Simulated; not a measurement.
# Tl2AlRh2, r2SCAN: a self-consistent calculation at fixed positions

Program: an electronic-structure code (development build), plane waves with its own PAW datasets. The cell is a known structure type with other elements put in, then strained and with its atoms displaced. It was generated, and needn't be a real material.

## Input

Lengths are in Å, energies in eV and positions fractional. Keys for the starting density, mixing and convergence are left out.

```yaml
crystal:
  lattice:
    - [-0.044665, 4.334891, 0.121748]
    - [4.310113, -0.044665, 0.016354]
    - [2.11252, 1.994702, -4.916334]
  atoms:
    - { symbol: Tl, position: [0.371174, 0.35631, 0.272648] }
    - { symbol: Tl, position: [0.604173, 0.620848, 0.743808] }
    - { symbol: Al, position: [0.008989, 0.960724, 0.957432] }
    - { symbol: Rh, position: [0.769322, 0.289516, 0.48372] }
    - { symbol: Rh, position: [0.244747, 0.784817, 0.495863] }
kpoints:
  mp_grid: { grid: [5, 5, 4], shift: [0.0, 0.0, 0.0] }
magnetization:
  spin_polarized: false
scf:
  occupations: { method: fermi_dirac }
  lower_state_search: "off"
hamiltonian:
  pseudopotentials: { kind: paw }
  xc: r2scan
basis:
  ecutwfc: 500
```

## Result

- Free energy: -36283.1425 eV per cell, -7256.6285 eV per atom (its zero depends on the PAW datasets)
- Energy extrapolated to zero smearing: -36283.0969 eV per cell
- Valence electrons: 63
- k-points at the start of the run: 51
- Spin: not polarised

Electrons near each atom are the smooth valence density's integral over a sphere (radii in Å: Tl 1.40, Al 1.40, Rh 1.40). The spheres may overlap, only waves up to 11 Å⁻¹ are summed, and the values aren't ionic charges.

| Atom | Electrons |
|---|---|
| Tl 1 | 12.03 |
| Tl 2 | 11.86 |
| Al 3 | 1.65 |
| Rh 4 | 16.68 |
| Rh 5 | 16.73 |

Long-wave Fourier components of the smooth valence density, as its integral over the cell times exp(-iG·r), in electrons:

| h k l | d, Å | Re | Im |
|---|---|---|---|
| 0 0 1 | 4.979 | -28.8 | -1.32 |
| 1 0 0 | 4.057 | -10.2 | -1.17 |
| 0 1 0 | 3.967 | -11.2 | -0.47 |
| 0 1 1 | 3.942 | -11.6 | 0.40 |
| 1 0 1 | 3.888 | -10.4 | -0.08 |
| 1 -1 0 | 3.087 | -7.03 | -4.26 |
| 1 1 1 | 3.022 | -7.02 | 6.22 |
| 1 0 -1 | 2.712 | 6.85 | 1.32 |
| 1 -1 -1 | 2.666 | 19.3 | 2.35 |
| 0 1 -1 | 2.641 | 10.5 | 0.87 |
| 1 1 0 | 2.639 | 18.6 | -5.19 |
| 0 1 2 | 2.619 | 10.5 | -0.31 |
| 1 -1 1 | 2.583 | 16.1 | 4.77 |
| 1 0 2 | 2.563 | 9.73 | -0.21 |

This state isn't known to be the ground state.
